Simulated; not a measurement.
# S4Tl2In2, r2SCAN: a self-consistent calculation at fixed positions

Program: an electronic-structure code (development build), plane waves with its own PAW datasets. The cell is disordered. It was generated, and needn't be a real material.

## Input

Lengths are in Å, energies in eV and positions fractional. Keys for the starting density, mixing and convergence are left out.

```yaml
crystal:
  lattice:
    - [5.69428, -0.42999, 0.981281]
    - [0.67846, 7.374777, 0.805261]
    - [-0.918632, -0.325074, 4.820898]
  atoms:
    - { symbol: S, position: [0.028246, 0.600386, 0.171204] }
    - { symbol: S, position: [0.401012, 0.665114, 0.471787] }
    - { symbol: S, position: [0.675921, 0.789354, 0.943414] }
    - { symbol: S, position: [0.737648, 0.400685, 0.470114] }
    - { symbol: Tl, position: [0.652289, 0.999919, 0.440553] }
    - { symbol: Tl, position: [0.913887, 0.168785, 0.946908] }
    - { symbol: In, position: [0.466303, 0.440606, 0.963917] }
    - { symbol: In, position: [0.22075, 0.270336, 0.457498] }
kpoints:
  mp_grid: { grid: [3, 3, 4], shift: [0.5, 0.5, 0.0] }
magnetization:
  spin_polarized: false
scf:
  occupations: { method: cold, width: 0.0419 }
  lower_state_search: "off"
hamiltonian:
  pseudopotentials: { kind: paw }
  xc: r2scan
basis:
  ecutwfc: 500
```

## Result

- Free energy: -37762.0705 eV per cell, -4720.2588 eV per atom (its zero depends on the PAW datasets)
- Energy extrapolated to zero smearing: -37762.0709 eV per cell
- Valence electrons: 76
- k-points at the start of the run: 19
- Spin: not polarised

Electrons near each atom are the smooth valence density's integral over a sphere (radii in Å: S 1.32, Tl 1.40, In 1.40). The spheres may overlap, only waves up to 11 Å⁻¹ are summed, and the values aren't ionic charges.

| Atom | Electrons |
|---|---|
| S 1 | 4.99 |
| S 2 | 5.05 |
| S 3 | 5.09 |
| S 4 | 5.15 |
| Tl 5 | 11.24 |
| Tl 6 | 11.24 |
| In 7 | 11.29 |
| In 8 | 11.35 |

Long-wave Fourier components of the smooth valence density, as the integral over the cell of the density times exp(-iG·r), in electrons:

| h k l | d, Å | Re | Im |
|---|---|---|---|
| 0 1 0 | 7.443 | -5.10 | -16.1 |
| 1 0 0 | 5.790 | -7.38 | 6.67 |
| 0 0 1 | 4.917 | -2.23 | -4.64 |
| 1 1 0 | 4.649 | 0.70 | 5.30 |
| 1 -1 0 | 4.495 | 10.1 | 20.1 |
| 0 1 1 | 4.148 | -5.49 | 2.25 |
| 0 1 -1 | 4.058 | -8.72 | 1.38 |
| 1 0 -1 | 3.773 | 6.69 | 6.62 |
| 1 0 1 | 3.723 | 2.39 | 4.22 |
| 0 2 0 | 3.721 | -0.91 | -0.25 |
| 1 1 1 | 3.385 | 20.4 | 6.85 |
| 1 1 -1 | 3.371 | 12.6 | -8.07 |
| 1 -1 -1 | 3.360 | 8.04 | -6.22 |
| 1 -1 1 | 3.277 | 5.88 | 3.38 |

This state isn't known to be the ground state.
